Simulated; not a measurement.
# Fe6Se8, PBE: a self-consistent calculation at fixed positions

Program: an electronic-structure code (development build), plane waves with its own PAW datasets. The cell is a known structure type with other elements put in, at an estimated volume. It was generated, and needn't be a real material.

## Input

Lengths are in Å, energies in eV and positions fractional. Keys for the starting density, mixing and convergence are left out.

```yaml
crystal:
  lattice:
    - [0.0, 5.243147, 5.243147]
    - [5.243147, 0.0, 5.243147]
    - [5.243147, 5.243147, 0.0]
  atoms:
    - { symbol: Fe, position: [0.125, 0.125, 0.125] }
    - { symbol: Fe, position: [0.875, 0.875, 0.875] }
    - { symbol: Fe, position: [0.5, 0.5, 0.5] }
    - { symbol: Fe, position: [0.0, 0.5, 0.5] }
    - { symbol: Fe, position: [0.5, 0.5, 0.0] }
    - { symbol: Fe, position: [0.5, 0.0, 0.5] }
    - { symbol: Se, position: [0.2505, 0.2505, 0.2505] }
    - { symbol: Se, position: [0.2515, 0.7495, 0.7495] }
    - { symbol: Se, position: [0.2505, 0.2505, 0.7485] }
    - { symbol: Se, position: [0.7495, 0.2515, 0.7495] }
    - { symbol: Se, position: [0.7485, 0.2505, 0.2505] }
    - { symbol: Se, position: [0.7495, 0.7495, 0.7495] }
    - { symbol: Se, position: [0.2505, 0.7485, 0.2505] }
    - { symbol: Se, position: [0.7495, 0.7495, 0.2515] }
kpoints:
  mp_grid: { grid: [3, 3, 3], shift: [0.0, 0.0, 0.0] }
magnetization:
  spin_polarized: false
scf:
  occupations: { method: gaussian, width: 0.2041 }
  lower_state_search: "off"
hamiltonian:
  pseudopotentials: { kind: paw }
  xc: pbe
basis:
  ecutwfc: 420
```

## Result

- Free energy: -70634.2380 eV per cell, -5045.3027 eV per atom (its zero depends on the PAW datasets)
- Energy extrapolated to zero smearing: -70633.9644 eV per cell
- Valence electrons: 224
- k-points at the start of the run: 4
- Spin: not polarised

Electrons near each atom are the smooth valence density's integral over a sphere (radii in Å: Fe 1.40, Se 1.40). The spheres may overlap, only waves up to 11 Å⁻¹ are summed, and the values aren't ionic charges.

| Atom | Electrons |
|---|---|
| Fe 1 | 15.95 |
| Fe 2 | 15.95 |
| Fe 3 | 15.37 |
| Fe 4 | 15.37 |
| Fe 5 | 15.37 |
| Fe 6 | 15.37 |
| Se 7 | 15.08 |
| Se 8 | 15.08 |
| Se 9 | 15.08 |
| Se 10 | 15.08 |
| Se 11 | 15.08 |
| Se 12 | 15.08 |
| Se 13 | 15.08 |
| Se 14 | 15.08 |

Long-wave Fourier components of the smooth valence density, as its integral over the cell times exp(-iG·r), in electrons:

| h k l | d, Å | Re | Im |
|---|---|---|---|
| 0 0 1 | 6.054 | -9.02 | 0.00 |
| 0 1 0 | 6.054 | -9.02 | 0.00 |
| 1 0 0 | 6.054 | -9.02 | 0.00 |
| 1 1 1 | 6.054 | 9.02 | 0.00 |
| 1 2 1 | 3.708 | -25.2 | 0.00 |
| 2 1 1 | 3.708 | -25.2 | 0.00 |
| 0 1 -1 | 3.708 | 25.2 | 0.00 |
| 1 0 -1 | 3.708 | 25.2 | 0.00 |
| 1 1 2 | 3.708 | -25.2 | 0.00 |
| 1 -1 0 | 3.708 | 25.2 | 0.00 |
| 0 1 2 | 3.162 | -40.0 | 0.00 |
| 0 2 1 | 3.162 | -40.0 | 0.00 |
| 1 0 2 | 3.162 | -40.0 | 0.00 |
| 1 1 -1 | 3.162 | 40.0 | 0.00 |

This state isn't known to be the ground state.
